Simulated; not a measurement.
# SbFe2Na3O6, PBE: a self-consistent calculation at fixed positions

Program: an electronic-structure code (development build), plane waves with its own PAW datasets. The cell is strained, with displaced atoms. It was generated, and needn't be a real material.

## Input

Lengths are in Å, energies in eV and positions fractional. Keys for the starting density, mixing and convergence are left out.

```yaml
crystal:
  lattice:
    - [2.591024, 4.564869, -0.093321]
    - [2.845051, -4.711659, 0.130225]
    - [1.780337, 0.081211, -5.635755]
  atoms:
    - { symbol: Sb, position: [0.003825, 0.010156, 0.003431] }
    - { symbol: Fe, position: [0.667494, 0.33352, 0.99361] }
    - { symbol: Fe, position: [0.32893, 0.668016, 0.001502] }
    - { symbol: Na, position: [0.508177, 0.494145, 0.495791] }
    - { symbol: Na, position: [0.836897, 0.163526, 0.501386] }
    - { symbol: Na, position: [0.169704, 0.836252, 0.505416] }
    - { symbol: O, position: [0.61076, 0.932993, 0.209096] }
    - { symbol: O, position: [0.066887, 0.388275, 0.793542] }
    - { symbol: O, position: [0.377636, 0.067006, 0.790474] }
    - { symbol: O, position: [0.918221, 0.620496, 0.21371] }
    - { symbol: O, position: [0.744488, 0.750794, 0.806081] }
    - { symbol: O, position: [0.236297, 0.246436, 0.197133] }
kpoints:
  mp_grid: { grid: [4, 4, 3], shift: [0.5, 0.5, 0.5] }
magnetization:
  spin_polarized: false
scf:
  occupations: { method: gaussian, width: 0.1124 }
  lower_state_search: "off"
hamiltonian:
  pseudopotentials: { kind: paw }
  xc: pbe
basis:
  ecutwfc: 420
```

## Result

- Free energy: -23308.2892 eV per cell, -1942.3574 eV per atom (its zero depends on the PAW datasets)
- Energy extrapolated to zero smearing: -23308.2876 eV per cell
- Valence electrons: 110
- k-points at the start of the run: 24
- Spin: not polarised

Electrons near each atom are the smooth valence density's integral over a sphere (radii in Å: Sb 1.40, Fe 1.40, Na 1.40, O 0.95). The spheres may overlap, only waves up to 11 Å⁻¹ are summed, and the values aren't ionic charges.

| Atom | Electrons |
|---|---|
| Sb 1 | 13.75 |
| Fe 2 | 15.53 |
| Fe 3 | 15.54 |
| Na 4 | 8.42 |
| Na 5 | 8.41 |
| Na 6 | 8.40 |
| O 7 | 5.66 |
| O 8 | 5.64 |
| O 9 | 5.67 |
| O 10 | 5.63 |
| O 11 | 5.64 |
| O 12 | 5.70 |

Long-wave Fourier components of the smooth valence density, as its integral over the cell times exp(-iG·r), in electrons:

| h k l | d, Å | Re | Im |
|---|---|---|---|
| 0 0 1 | 5.643 | 26.3 | 0.19 |
| 0 1 0 | 4.657 | 0.02 | -0.69 |
| 1 -1 0 | 4.629 | -0.01 | -0.20 |
| 1 0 0 | 4.403 | -0.02 | 0.02 |
| 0 1 1 | 4.116 | -0.63 | -0.63 |
| 1 0 1 | 4.051 | -0.53 | -0.86 |
| 1 -1 1 | 3.664 | -1.15 | -0.13 |
| 1 -1 -1 | 3.500 | -2.47 | 2.02 |
| 0 1 -1 | 3.228 | -3.61 | -0.03 |
| 1 0 -1 | 3.086 | -2.95 | -0.29 |
| 0 0 2 | 2.821 | 27.7 | 0.57 |
| 1 0 2 | 2.741 | -5.65 | -1.32 |
| 1 -2 0 | 2.732 | 7.62 | 2.09 |
| 0 1 2 | 2.724 | -3.47 | -2.52 |

This state isn't known to be the ground state.
